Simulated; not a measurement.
# Co3B2Ce, a composed functional: a self-consistent calculation at fixed positions

Program: an electronic-structure code (development build), plane waves with its own PAW datasets. The cell is strained, with displaced atoms. It was generated, and needn't be a real material.

## Input

Lengths are in Å, energies in eV and positions fractional. Keys for the starting density, mixing and convergence are left out.

```yaml
crystal:
  lattice:
    - [5.07869433, -0.00247495, -0.00921489]
    - [-2.54149053, 4.42481388, 0.00303879]
    - [-0.00553148, -0.0010873, 3.09219184]
  atoms:
    - { symbol: Co, position: [0.50069311, 0.00180225, 0.47601277] }
    - { symbol: Co, position: [0.50404254, 0.52652282, 0.52374872] }
    - { symbol: Co, position: [0.00253283, 0.49636012, 0.52329533] }
    - { symbol: B, position: [0.33650237, 0.66500641, 0.98962644] }
    - { symbol: B, position: [0.66619909, 0.34381811, 0.9930183] }
    - { symbol: Ce, position: [0.00896332, 0.9860507, 0.0075026] }
kpoints:
  mp_grid: { grid: [3, 2, 4], shift: [0, 0, 0] }
magnetization:
  spin_polarized: false
scf:
  occupations: { method: fermi_dirac, width: 0.0362 }
hamiltonian:
  pseudopotentials: { kind: paw }
  xc: { preset: r2scan0, exx: 0.206 }
basis:
  ecutwfc: 500
```

## Result

The hybrid ran on the mesh above. Its free energy and density were then corrected to a 4×4×6 mesh, by adding the change that an r2SCAN run showed between the two meshes.

- Free energy: -22288.9729 eV per cell, -3714.8288 eV per atom (its zero depends on the PAW datasets)
- Valence electrons: 69
- k-points at the start of the run: 14
- Spin: not polarised

Electrons near each atom are the smooth valence density's integral over a sphere (radii in Å: Co 1.39, B 1.15, Ce 1.40). The spheres may overlap, only waves up to 11 Å⁻¹ are summed, and the values aren't ionic charges.

| Atom | Electrons |
|---|---|
| Co 1 | 17.23 |
| Co 2 | 17.36 |
| Co 3 | 17.27 |
| B 4 | 2.93 |
| B 5 | 2.80 |
| Ce 6 | 9.34 |

Long-wave Fourier components of the smooth valence density, as its integral over the cell times exp(-iG·r), in electrons:

| h k l | d, Å | Re | Im |
|---|---|---|---|
| 0 1 0 | 4.424 | -9.37 | 2.67 |
| 1 -1 0 | 4.406 | -9.45 | 1.45 |
| 1 0 0 | 4.403 | -9.46 | -0.19 |
| 0 0 1 | 3.092 | -30.6 | 1.83 |
| 1 -2 0 | 2.551 | -6.14 | -5.07 |
| 1 1 0 | 2.549 | -6.77 | -2.07 |
| 2 -1 0 | 2.539 | -6.56 | -1.27 |
| 0 1 -1 | 2.535 | 13.5 | 4.15 |
| 1 0 -1 | 2.535 | 13.4 | -1.83 |
| 1 -1 -1 | 2.534 | 14.0 | -3.98 |
| 0 1 1 | 2.534 | 12.9 | -6.54 |
| 1 -1 1 | 2.528 | 13.2 | -0.86 |
| 1 0 1 | 2.526 | 13.4 | 1.17 |
| 0 2 0 | 2.212 | 32.0 | -2.81 |

This state isn't known to be the ground state.
